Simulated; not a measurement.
# PtO2H2, r2SCAN: a self-consistent calculation at fixed positions

Program: an electronic-structure code (development build), plane waves with its own PAW datasets. The cell is a known structure type with other elements put in, then strained and with its atoms displaced. It was generated, and needn't be a real material.

## Input

Lengths are in Å, energies in eV and positions fractional. Keys for the starting density, mixing and convergence are left out.

```yaml
crystal:
  lattice:
    - [3.214173, 0.069266, -0.047618]
    - [-1.5471, 2.681015, 0.009638]
    - [-0.070145, -0.024105, 4.656476]
  atoms:
    - { symbol: Pt, position: [0.026798, 0.005766, 0.04768] }
    - { symbol: O, position: [0.319803, 0.649983, 0.203215] }
    - { symbol: O, position: [0.619643, 0.26056, 0.763739] }
    - { symbol: H, position: [0.352989, 0.682824, 0.453214] }
    - { symbol: H, position: [0.675892, 0.347098, 0.547749] }
kpoints:
  mp_grid: { grid: [6, 7, 4], shift: [0.5, 0.5, 0.5] }
magnetization:
  spin_polarized: false
scf:
  occupations: { method: fermi_dirac }
  lower_state_search: "off"
hamiltonian:
  pseudopotentials: { kind: paw }
  xc: r2scan
basis:
  ecutwfc: 500
```

## Result

- Free energy: -13699.9077 eV per cell, -2739.9815 eV per atom (its zero depends on the PAW datasets)
- Energy extrapolated to zero smearing: -13699.8805 eV per cell
- Valence electrons: 32
- k-points at the start of the run: 84
- Spin: not polarised

Electrons near each atom are the smooth valence density's integral over a sphere (radii in Å: Pt 1.40, O 0.95, H 0.66). The spheres may overlap, only waves up to 11 Å⁻¹ are summed, and the values aren't ionic charges.

| Atom | Electrons |
|---|---|
| Pt 1 | 17.52 |
| O 2 | 5.92 |
| O 3 | 5.78 |
| H 4 | 0.68 |
| H 5 | 0.90 |

Long-wave Fourier components of the smooth valence density, as its integral over the cell times exp(-iG·r), in electrons:

| h k l | d, Å | Re | Im |
|---|---|---|---|
| 0 0 1 | 4.655 | 14.2 | -3.92 |
| 1 0 0 | 2.817 | 4.69 | -2.53 |
| 0 1 0 | 2.714 | 6.78 | -1.14 |
| 1 -1 0 | 2.712 | 4.81 | -0.95 |
| 1 0 -1 | 2.444 | 14.3 | 1.57 |
| 1 0 1 | 2.378 | 1.36 | -5.82 |
| 1 -1 -1 | 2.364 | 1.83 | 2.75 |
| 0 1 -1 | 2.354 | 1.11 | 0.97 |
| 0 1 1 | 2.335 | 14.1 | -0.50 |
| 0 0 2 | 2.327 | 0.67 | -5.99 |
| 1 -1 1 | 2.323 | 13.1 | -3.43 |
| 1 0 -2 | 1.822 | 8.72 | 2.17 |
| 1 -1 -2 | 1.784 | 5.74 | 1.98 |
| 0 1 -2 | 1.775 | 4.25 | 2.71 |

This state isn't known to be the ground state.
